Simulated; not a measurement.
# O4CeClBi2, PBE: a self-consistent calculation at fixed positions

Program: an electronic-structure code (development build), plane waves with its own PAW datasets. The cell is a known structure type with other elements put in, then strained and with its atoms displaced. It was generated, and needn't be a real material.

## Input

Lengths are in Å, energies in eV and positions fractional. Keys for the starting density, mixing and convergence are left out.

```yaml
crystal:
  lattice:
    - [3.826996, -0.008249, -0.014342]
    - [-0.008249, 3.826048, 0.010274]
    - [-0.033105, 0.023716, 8.855332]
  atoms:
    - { symbol: O, position: [0.505572, 0.998677, 0.836838] }
    - { symbol: O, position: [0.007219, 0.49076, 0.843817] }
    - { symbol: O, position: [0.50644, 0.991238, 0.150479] }
    - { symbol: O, position: [0.005161, 0.496489, 0.143816] }
    - { symbol: Ce, position: [0.005325, 0.007349, 0.003244] }
    - { symbol: Cl, position: [0.009145, 0.002011, 0.505206] }
    - { symbol: Bi, position: [0.493347, 0.506602, 0.725679] }
    - { symbol: Bi, position: [0.507124, 0.503682, 0.273796] }
kpoints:
  mp_grid: { grid: [5, 5, 2], shift: [0.0, 0.0, 0.0] }
magnetization:
  spin_polarized: false
scf:
  occupations: { method: fermi_dirac }
  lower_state_search: "off"
hamiltonian:
  pseudopotentials: { kind: paw }
  xc: pbe
basis:
  ecutwfc: 420
```

## Result

- Free energy: -34722.8301 eV per cell, -4340.3538 eV per atom (its zero depends on the PAW datasets)
- Energy extrapolated to zero smearing: -34722.7111 eV per cell
- Valence electrons: 73
- k-points at the start of the run: 26
- Spin: not polarised

Electrons near each atom are the smooth valence density's integral over a sphere (radii in Å: O 0.95, Ce 1.40, Cl 1.28, Bi 1.40). The spheres may overlap, only waves up to 11 Å⁻¹ are summed, and the values aren't ionic charges.

| Atom | Electrons |
|---|---|
| O 1 | 5.77 |
| O 2 | 5.76 |
| O 3 | 5.77 |
| O 4 | 5.76 |
| Ce 5 | 9.58 |
| Cl 6 | 6.19 |
| Bi 7 | 12.89 |
| Bi 8 | 12.80 |

Long-wave Fourier components of the smooth valence density, as its integral over the cell times exp(-iG·r), in electrons:

| h k l | d, Å | Re | Im |
|---|---|---|---|
| 0 0 1 | 8.855 | 13.2 | 0.55 |
| 0 0 2 | 4.428 | -15.1 | -1.30 |
| 1 0 0 | 3.827 | -8.24 | -0.46 |
| 0 1 0 | 3.826 | -8.23 | 0.17 |
| 1 0 -1 | 3.522 | 3.94 | -0.01 |
| 0 1 1 | 3.519 | 4.24 | -0.31 |
| 0 1 -1 | 3.505 | 3.89 | -0.38 |
| 1 0 1 | 3.503 | 5.60 | 0.05 |
| 0 0 3 | 2.952 | -9.38 | -1.96 |
| 1 0 -2 | 2.906 | 23.1 | -0.14 |
| 0 1 2 | 2.903 | 21.8 | -1.03 |
| 0 1 -2 | 2.887 | 20.9 | -0.30 |
| 1 0 2 | 2.885 | 22.6 | -0.64 |
| 1 -1 0 | 2.712 | 4.04 | 1.59 |

This state isn't known to be the ground state.
